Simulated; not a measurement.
# H4Ti2Fe2, PBE: a self-consistent calculation at fixed positions

Program: an electronic-structure code (development build), plane waves with its own PAW datasets. The cell is disordered. It was generated, and needn't be a real material.

## Input

Lengths are in Å, energies in eV and positions fractional. Keys for the starting density, mixing and convergence are left out.

```yaml
crystal:
  lattice:
    - [4.637737, 0.41304, -0.212624]
    - [0.596269, 3.344078, 0.195884]
    - [0.030302, 0.049884, 4.232266]
  atoms:
    - { symbol: H, position: [0.783084, 0.473232, 0.834596] }
    - { symbol: Ti, position: [0.104358, 0.584822, 0.624477] }
    - { symbol: Ti, position: [0.268906, 0.077448, 0.175433] }
    - { symbol: H, position: [0.351015, 0.560594, 0.009636] }
    - { symbol: H, position: [0.909741, 0.981135, 0.301561] }
    - { symbol: H, position: [0.76541, 0.681648, 0.023137] }
    - { symbol: Fe, position: [0.657033, 0.434778, 0.343523] }
    - { symbol: Fe, position: [0.558738, 0.938938, 0.695379] }
kpoints:
  mp_grid: { grid: [4, 6, 4], shift: [0.5, 0.0, 0.0] }
magnetization:
  spin_polarized: false
scf:
  occupations: { method: fermi_dirac }
  lower_state_search: "off"
hamiltonian:
  pseudopotentials: { kind: paw }
  xc: pbe
basis:
  ecutwfc: 420
```

## Result

- Free energy: -14021.7730 eV per cell, -1752.7216 eV per atom (its zero depends on the PAW datasets)
- Energy extrapolated to zero smearing: -14021.6533 eV per cell
- Valence electrons: 60
- k-points at the start of the run: 48
- Spin: not polarised

Electrons near each atom are the smooth valence density's integral over a sphere (radii in Å: H 0.66, Ti 1.40, Fe 1.40). The spheres may overlap, only waves up to 11 Å⁻¹ are summed, and the values aren't ionic charges.

| Atom | Electrons |
|---|---|
| H 1 | 0.69 |
| Ti 2 | 11.26 |
| Ti 3 | 11.40 |
| H 4 | 0.72 |
| H 5 | 0.72 |
| H 6 | 0.71 |
| Fe 7 | 16.26 |
| Fe 8 | 16.29 |

Long-wave Fourier components of the smooth valence density, as its integral over the cell times exp(-iG·r), in electrons:

| h k l | d, Å | Re | Im |
|---|---|---|---|
| 1 0 0 | 4.495 | -13.5 | 2.55 |
| 0 0 1 | 4.215 | -12.7 | -0.52 |
| 0 1 0 | 3.275 | -0.54 | 0.91 |
| 1 0 -1 | 3.167 | 1.60 | -6.42 |
| 1 1 0 | 3.056 | -8.45 | -5.83 |
| 1 0 1 | 2.990 | 2.75 | -6.89 |
| 0 1 1 | 2.697 | -4.68 | 5.13 |
| 1 1 1 | 2.520 | -13.8 | -19.2 |
| 0 1 -1 | 2.488 | 18.5 | -8.93 |
| 1 1 -1 | 2.430 | 10.5 | 11.9 |
| 1 -1 0 | 2.368 | -8.24 | -7.70 |
| 2 0 0 | 2.247 | -1.62 | -17.5 |
| 1 -1 -1 | 2.149 | 23.5 | 13.6 |
| 2 1 0 | 2.132 | 6.50 | 13.8 |

This state isn't known to be the ground state.
